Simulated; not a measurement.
# YPd2Sn, a composed functional: a self-consistent calculation at fixed positions

Program: an electronic-structure code (development build), plane waves with its own PAW datasets. The cell is strained, with displaced atoms. It was generated, and needn't be a real material.

## Input

Lengths are in Å, energies in eV and positions fractional. Keys for the starting density, mixing and convergence are left out.

```yaml
crystal:
  lattice:
    - [0.009323, 3.374386, 3.436392]
    - [3.357447, 0.077477, 3.368238]
    - [3.420318, 3.369103, 0.014606]
  atoms:
    - { symbol: "Y", position: [0.520338, 0.499704, 0.466382] }
    - { symbol: Pd, position: [0.271384, 0.2362, 0.217127] }
    - { symbol: Pd, position: [0.793095, 0.719601, 0.733873] }
    - { symbol: Sn, position: [0.977945, 0.989651, 0.005637] }
kpoints:
  mp_grid: { grid: [3, 3, 3], shift: [0, 0, 0] }
magnetization:
  spin_polarized: false
scf:
  occupations: { method: fermi_dirac, width: 0.0207 }
hamiltonian:
  pseudopotentials: { kind: paw }
  xc:
    exchange: pbe
    correlation: pbe
    exx: { coeff: 0.258, omega: 0.13 }
basis:
  ecutwfc: 420
```

## Result

The hybrid ran on the mesh above. Its free energy and density were then corrected to a 5×5×5 mesh, by adding the change that a PBE run showed between the two meshes.

- Free energy: -23834.4907 eV per cell, -5958.6227 eV per atom (its zero depends on the PAW datasets)
- Valence electrons: 61
- k-points at the start of the run: 14
- Spin: not polarised

Electrons near each atom are the smooth valence density's integral over a sphere (radii in Å: Y 1.40, Pd 1.40, Sn 1.40). The spheres may overlap, only waves up to 11 Å⁻¹ are summed, and the values aren't ionic charges.

| Atom | Electrons |
|---|---|
| Y 1 | 8.91 |
| Pd 2 | 17.40 |
| Pd 3 | 17.40 |
| Sn 4 | 12.33 |

Long-wave Fourier components of the smooth valence density, as the integral over the cell of the density times exp(-iG·r), in electrons:

| h k l | d, Å | Re | Im |
|---|---|---|---|
| 1 1 1 | 3.931 | 1.12 | 0.91 |
| 1 0 0 | 3.915 | 4.97 | 1.84 |
| 0 0 1 | 3.908 | 4.74 | -1.55 |
| 0 1 0 | 3.811 | 1.69 | 0.43 |
| 1 1 0 | 3.394 | -10.8 | 2.72 |
| 0 1 1 | 3.383 | -9.68 | -5.89 |
| 1 0 1 | 3.332 | -10.4 | 2.65 |
| 1 0 -1 | 2.416 | 27.9 | -6.81 |
| 2 1 1 | 2.408 | 28.7 | -0.32 |
| 1 1 2 | 2.400 | 28.4 | 6.52 |
| 1 2 1 | 2.377 | 28.2 | 6.06 |
| 0 1 -1 | 2.349 | 28.2 | -0.41 |
| 1 -1 0 | 2.348 | 27.2 | -6.15 |
| 2 1 0 | 2.062 | 0.97 | 2.94 |

This state isn't known to be the ground state.
